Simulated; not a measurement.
# Lu2S6Rb2BiK, a composed functional: a self-consistent calculation at fixed positions

Program: an electronic-structure code (development build), plane waves with its own PAW datasets. The cell is a stack of two films. It was generated, and needn't be a real material.

## Input

Lengths are in Å, energies in eV and positions fractional. Keys for the starting density, mixing and convergence are left out.

```yaml
crystal:
  lattice:
    - [3.98844, -0.0333, -0.038291]
    - [-1.043506, 7.837967, -0.050391]
    - [-0.106345, -0.087348, 11.25236]
  atoms:
    - { symbol: Lu, position: [0.18844, 0.912608, 0.266054] }
    - { symbol: Lu, position: [0.73842, 0.868241, 0.5488] }
    - { symbol: S, position: [0.762404, 0.187306, 0.187866] }
    - { symbol: S, position: [0.317605, 0.051113, 0.47745] }
    - { symbol: S, position: [0.137513, 0.835471, 0.024872] }
    - { symbol: S, position: [0.639728, 0.723094, 0.330016] }
    - { symbol: Rb, position: [0.391293, 0.463692, 0.13623] }
    - { symbol: Rb, position: [0.901373, 0.39035, 0.417179] }
    - { symbol: Bi, position: [0.507059, 0.678993, 0.86388] }
    - { symbol: K, position: [0.015922, 0.15981, 0.84137] }
    - { symbol: S, position: [0.095809, 0.823531, 0.744675] }
    - { symbol: S, position: [0.513809, 0.368944, 0.724207] }
kpoints:
  mp_grid: { grid: [5, 3, 2], shift: [0.0, 0.0, 0.5] }
magnetization:
  spin_polarized: false
scf:
  occupations: { method: fermi_dirac }
  lower_state_search: "off"
hamiltonian:
  pseudopotentials: { kind: paw }
  xc: { exchange: rpbe, correlation: none }
basis:
  ecutwfc: 420
```

## Result

- Free energy: -54844.5019 eV per cell, -4570.3752 eV per atom (its zero depends on the PAW datasets)
- Energy extrapolated to zero smearing: -54844.4850 eV per cell
- Valence electrons: 128
- k-points at the start of the run: 15
- Spin: not polarised

Electrons near each atom are the smooth valence density's integral over a sphere (radii in Å: Lu 1.40, S 1.32, Rb 1.40, Bi 1.40, K 1.40). The spheres may overlap, only waves up to 11 Å⁻¹ are summed, and the values aren't ionic charges.

| Atom | Electrons |
|---|---|
| Lu 1 | 22.80 |
| Lu 2 | 22.83 |
| S 3 | 5.31 |
| S 4 | 5.50 |
| S 5 | 5.27 |
| S 6 | 5.52 |
| Rb 7 | 7.52 |
| Rb 8 | 7.49 |
| Bi 9 | 12.68 |
| K 10 | 7.90 |
| S 11 | 5.44 |
| S 12 | 5.18 |

Long-wave Fourier components of the smooth valence density, as its integral over the cell times exp(-iG·r), in electrons:

| h k l | d, Å | Re | Im |
|---|---|---|---|
| 0 0 1 | 11.250 | -14.8 | -10.0 |
| 0 1 0 | 7.828 | 28.3 | 31.6 |
| 0 1 -1 | 6.473 | -17.6 | 2.79 |
| 0 1 1 | 6.379 | -18.3 | -18.3 |
| 0 0 2 | 5.625 | -12.2 | 7.93 |
| 0 1 -2 | 4.602 | 0.04 | 7.74 |
| 0 1 2 | 4.535 | -3.59 | -1.15 |
| 1 0 0 | 3.949 | 0.54 | -0.48 |
| 0 2 0 | 3.914 | -3.36 | 35.3 |
| 1 0 -1 | 3.750 | 14.0 | -12.8 |
| 0 0 3 | 3.750 | -21.9 | 22.8 |
| 1 -1 0 | 3.743 | 17.7 | 0.65 |
| 0 2 -1 | 3.715 | -22.0 | -9.73 |
| 1 0 1 | 3.701 | -20.6 | -28.1 |

This state isn't known to be the ground state.
